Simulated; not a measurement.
# O4ClBi2Dy, RPBE: a self-consistent calculation at fixed positions

Program: an electronic-structure code (development build), plane waves with its own PAW datasets. The cell is disordered. It was generated, and needn't be a real material.

## Input

Lengths are in Å, energies in eV and positions fractional. Keys for the starting density, mixing and convergence are left out.

```yaml
crystal:
  lattice:
    - [6.523221, -0.319662, 0.454565]
    - [0.678315, 4.730329, 0.694743]
    - [-0.041952, 0.983587, 4.826921]
  atoms:
    - { symbol: O, position: [0.813703, 0.892504, 0.565921] }
    - { symbol: O, position: [0.036891, 0.223462, 0.092105] }
    - { symbol: O, position: [0.853664, 0.742014, 0.243451] }
    - { symbol: O, position: [0.990081, 0.642979, 0.875874] }
    - { symbol: Cl, position: [0.017249, 0.350044, 0.613732] }
    - { symbol: Bi, position: [0.387434, 0.041802, 0.580045] }
    - { symbol: Bi, position: [0.237502, 0.733657, 0.196408] }
    - { symbol: Dy, position: [0.62251, 0.375396, 0.951061] }
kpoints:
  mp_grid: { grid: [3, 4, 4], shift: [0.5, 0.0, 0.0] }
magnetization:
  spin_polarized: false
scf:
  occupations: { method: gaussian, width: 0.0172 }
  lower_state_search: "off"
hamiltonian:
  pseudopotentials: { kind: paw }
  xc: rpbe
basis:
  ecutwfc: 420
```

## Result

- Free energy: -38784.7896 eV per cell, -4848.0987 eV per atom (its zero depends on the PAW datasets)
- Energy extrapolated to zero smearing: -38784.7840 eV per cell
- Valence electrons: 81
- k-points at the start of the run: 26
- Spin: not polarised

Electrons near each atom are the smooth valence density's integral over a sphere (radii in Å: O 0.95, Cl 1.28, Bi 1.40, Dy 1.40). The spheres may overlap, only waves up to 11 Å⁻¹ are summed, and the values aren't ionic charges.

| Atom | Electrons |
|---|---|
| O 1 | 5.30 |
| O 2 | 5.38 |
| O 3 | 5.32 |
| O 4 | 5.34 |
| Cl 5 | 6.18 |
| Bi 6 | 12.89 |
| Bi 7 | 12.71 |
| Dy 8 | 17.72 |

Long-wave Fourier components of the smooth valence density, as its integral over the cell times exp(-iG·r), in electrons:

| h k l | d, Å | Re | Im |
|---|---|---|---|
| 1 0 0 | 6.512 | 1.44 | -0.60 |
| 0 0 1 | 4.640 | 8.66 | 0.74 |
| 0 1 0 | 4.530 | -3.16 | 0.13 |
| 0 1 1 | 3.967 | -7.45 | -5.71 |
| 1 1 0 | 3.888 | 3.24 | 0.59 |
| 1 0 1 | 3.809 | -8.21 | 1.64 |
| 1 0 -1 | 3.750 | 6.73 | 13.5 |
| 1 -1 0 | 3.570 | -9.18 | -18.0 |
| 1 1 1 | 3.538 | 25.4 | -7.84 |
| 2 0 0 | 3.256 | 1.35 | -0.63 |
| 1 -1 -1 | 3.255 | -7.33 | -10.0 |
| 0 1 -1 | 2.808 | -27.9 | -5.10 |
| 2 1 0 | 2.766 | -18.2 | 3.87 |
| 2 0 1 | 2.686 | 4.48 | -11.0 |

This state isn't known to be the ground state.
